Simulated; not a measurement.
# Tb4S10Sn2, PBE: a self-consistent calculation at fixed positions

Program: an electronic-structure code (development build), plane waves with its own PAW datasets. The cell is a crystal's, with a point defect. It was generated, and needn't be a real material.

## Input

Lengths are in Å, energies in eV and positions fractional. Keys for the starting density, mixing and convergence are left out.

```yaml
crystal:
  lattice:
    - [7.56832, 0.012253, -0.002493]
    - [0.017857, 10.986894, 0.017057]
    - [-0.001229, 0.005772, 3.72565]
  atoms:
    - { symbol: Tb, position: [0.455855, 0.16677, 0.489652] }
    - { symbol: Tb, position: [0.553425, 0.834822, 0.516412] }
    - { symbol: Tb, position: [0.981484, 0.32688, 0.514844] }
    - { symbol: Tb, position: [0.030127, 0.692859, 0.513261] }
    - { symbol: S, position: [0.007786, 0.990737, 0.01741] }
    - { symbol: Sn, position: [0.4863, 0.489838, 0.977443] }
    - { symbol: S, position: [0.832883, 0.104973, 0.459622] }
    - { symbol: Sn, position: [0.174163, 0.905975, 0.504169] }
    - { symbol: S, position: [0.346441, 0.419212, 0.486913] }
    - { symbol: S, position: [0.696471, 0.578335, 0.477661] }
    - { symbol: S, position: [0.181359, 0.202061, 0.002414] }
    - { symbol: S, position: [0.823319, 0.807472, 0.91347] }
    - { symbol: S, position: [0.67195, 0.291536, 0.044066] }
    - { symbol: S, position: [0.33519, 0.691813, 0.956066] }
    - { symbol: S, position: [0.481062, 0.002624, 0.051626] }
    - { symbol: S, position: [0.011357, 0.506386, 0.055767] }
kpoints:
  mp_grid: { grid: [3, 2, 5], shift: [0.0, 0.5, 0.0] }
magnetization:
  spin_polarized: false
scf:
  occupations: { method: fermi_dirac }
  lower_state_search: "off"
hamiltonian:
  pseudopotentials: { kind: paw }
  xc: pbe
basis:
  ecutwfc: 420
```

## Result

- Free energy: -60837.7936 eV per cell, -3802.3621 eV per atom (its zero depends on the PAW datasets)
- Energy extrapolated to zero smearing: -60836.2812 eV per cell
- Valence electrons: 164
- k-points at the start of the run: 15
- Spin: not polarised

Electrons near each atom are the smooth valence density's integral over a sphere (radii in Å: Tb 1.40, S 1.32, Sn 1.40). The spheres may overlap, only waves up to 11 Å⁻¹ are summed, and the values aren't ionic charges.

| Atom | Electrons |
|---|---|
| Tb 1 | 17.02 |
| Tb 2 | 17.00 |
| Tb 3 | 16.90 |
| Tb 4 | 17.11 |
| S 5 | 5.36 |
| Sn 6 | 12.55 |
| S 7 | 5.22 |
| Sn 8 | 12.51 |
| S 9 | 5.63 |
| S 10 | 5.30 |
| S 11 | 5.34 |
| S 12 | 5.44 |
| S 13 | 5.34 |
| S 14 | 5.38 |
| S 15 | 5.51 |
| S 16 | 5.38 |

Long-wave Fourier components of the smooth valence density, as the integral over the cell of the density times exp(-iG·r), in electrons:

| h k l | d, Å | Re | Im |
|---|---|---|---|
| 0 1 0 | 10.987 | 1.59 | 3.99 |
| 1 0 0 | 7.568 | -3.05 | -8.48 |
| 1 1 0 | 6.242 | -8.87 | 0.29 |
| 1 -1 0 | 6.223 | -9.12 | -8.58 |
| 0 2 0 | 5.493 | -15.7 | 9.98 |
| 1 2 0 | 4.453 | -12.2 | 0.32 |
| 1 -2 0 | 4.439 | -9.63 | -7.30 |
| 2 0 0 | 3.784 | 48.3 | -4.96 |
| 0 0 1 | 3.726 | -40.6 | 1.87 |
| 0 3 0 | 3.662 | -11.7 | 2.21 |
| 2 1 0 | 3.582 | 10.3 | -9.18 |
| 2 -1 0 | 3.574 | -26.4 | -2.83 |
| 0 1 1 | 3.532 | -18.4 | -6.21 |
| 0 1 -1 | 3.525 | -6.90 | -3.16 |

This state isn't known to be the ground state. Spin polarisation was switched off, and a magnetic state may lie much lower.
